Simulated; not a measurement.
# Zn2Al4O8F12Ga4, LDA: a self-consistent calculation at fixed positions

Program: an electronic-structure code (development build), plane waves with its own PAW datasets. The cell is a stack of two films. It was generated, and needn't be a real material.

## Input

Lengths are in Å, energies in eV and positions fractional. Keys for the starting density, mixing and convergence are left out.

```yaml
crystal:
  lattice:
    - [5.487259, -0.003505, -0.006229]
    - [-2.727959, -4.783402, -0.033805]
    - [-0.01609, 0.110244, 14.372491]
  atoms:
    - { symbol: Zn, position: [0.612641, 0.630564, 0.31316] }
    - { symbol: Zn, position: [0.953361, 0.305201, 0.227355] }
    - { symbol: Al, position: [0.961015, 0.796154, 0.099719] }
    - { symbol: Al, position: [0.452467, 0.296735, 0.102524] }
    - { symbol: Al, position: [0.290294, 0.968068, 0.267835] }
    - { symbol: Al, position: [0.46289, 0.80447, 0.106061] }
    - { symbol: O, position: [0.337264, 0.49209, 0.018355] }
    - { symbol: O, position: [0.148783, 0.660883, 0.180259] }
    - { symbol: O, position: [0.626484, 0.637992, 0.177512] }
    - { symbol: O, position: [0.146823, 0.122471, 0.183639] }
    - { symbol: O, position: [0.766629, 0.929958, 0.022773] }
    - { symbol: O, position: [0.580299, 0.116665, 0.181588] }
    - { symbol: O, position: [0.771229, 0.490803, 0.02458] }
    - { symbol: O, position: [0.298206, 0.983958, 0.033108] }
    - { symbol: F, position: [0.126845, 0.692158, 0.562081] }
    - { symbol: F, position: [0.81647, 0.040515, 0.863494] }
    - { symbol: F, position: [0.1184, 0.218476, 0.555335] }
    - { symbol: F, position: [0.824673, 0.569026, 0.859261] }
    - { symbol: F, position: [0.449329, 0.123875, 0.423516] }
    - { symbol: F, position: [0.127966, 0.455089, 0.727898] }
    - { symbol: F, position: [0.131147, 0.459067, 0.38762] }
    - { symbol: F, position: [0.814963, 0.804468, 0.693813] }
    - { symbol: F, position: [0.619061, 0.205334, 0.618709] }
    - { symbol: F, position: [0.29869, 0.548869, 0.919942] }
    - { symbol: F, position: [0.622283, 0.700162, 0.500248] }
    - { symbol: F, position: [0.332722, 0.056393, 0.8016] }
    - { symbol: Ga, position: [0.972177, 0.387496, 0.626272] }
    - { symbol: Ga, position: [0.652824, 0.710447, 0.93213] }
    - { symbol: Ga, position: [0.280623, 0.534106, 0.486733] }
    - { symbol: Ga, position: [0.974619, 0.881995, 0.790835] }
kpoints:
  mp_grid: { grid: [4, 4, 2], shift: [0.5, 0.0, 0.5] }
magnetization:
  spin_polarized: false
scf:
  occupations: { method: fermi_dirac }
  lower_state_search: "off"
hamiltonian:
  pseudopotentials: { kind: paw }
  xc: lda
basis:
  ecutwfc: 420
```

## Result

- Free energy: -37341.6348 eV per cell, -1244.7212 eV per atom (its zero depends on the PAW datasets)
- Energy extrapolated to zero smearing: -37341.5657 eV per cell
- Valence electrons: 220
- k-points at the start of the run: 16
- Spin: not polarised

Electrons near each atom are the smooth valence density's integral over a sphere (radii in Å: Zn 1.40, Al 1.40, O 0.95, F 0.96, Ga 1.40). The spheres may overlap, only waves up to 11 Å⁻¹ are summed, and the values aren't ionic charges.

| Atom | Electrons |
|---|---|
| Zn 1 | 11.13 |
| Zn 2 | 11.99 |
| Al 3 | 4.01 |
| Al 4 | 4.22 |
| Al 5 | 2.80 |
| Al 6 | 4.18 |
| O 7 | 5.76 |
| O 8 | 5.86 |
| O 9 | 5.81 |
| O 10 | 5.84 |
| O 11 | 5.90 |
| O 12 | 5.88 |
| O 13 | 5.72 |
| O 14 | 5.80 |
| F 15 | 6.78 |
| F 16 | 6.74 |
| F 17 | 6.76 |
| F 18 | 6.76 |
| F 19 | 6.53 |
| F 20 | 6.78 |
| F 21 | 6.83 |
| F 22 | 6.83 |
| F 23 | 6.73 |
| F 24 | 6.77 |
| F 25 | 6.77 |
| F 26 | 6.71 |
| Ga 27 | 14.85 |
| Ga 28 | 14.66 |
| Ga 29 | 15.01 |
| Ga 30 | 14.76 |

Long-wave Fourier components of the smooth valence density, as its integral over the cell times exp(-iG·r), in electrons:

| h k l | d, Å | Re | Im |
|---|---|---|---|
| 0 0 1 | 14.371 | 7.69 | 6.14 |
| 0 0 2 | 7.186 | 4.17 | -7.65 |
| 0 0 3 | 4.790 | -17.7 | 17.9 |
| 0 1 0 | 4.785 | -26.8 | 14.6 |
| 1 0 0 | 4.768 | 13.2 | 3.25 |
| 1 -1 0 | 4.752 | 13.1 | 23.1 |
| 0 1 -1 | 4.561 | 25.9 | 7.71 |
| 1 0 -1 | 4.539 | -0.41 | -2.83 |
| 1 -1 1 | 4.520 | 25.1 | -8.12 |
| 0 1 1 | 4.519 | 8.76 | 26.7 |
| 1 0 1 | 4.513 | -14.8 | 43.2 |
| 1 -1 -1 | 4.504 | 11.9 | -17.0 |
| 0 1 -2 | 4.011 | 4.11 | 11.1 |
| 1 0 -2 | 3.991 | -21.4 | 3.72 |

This state isn't known to be the ground state.
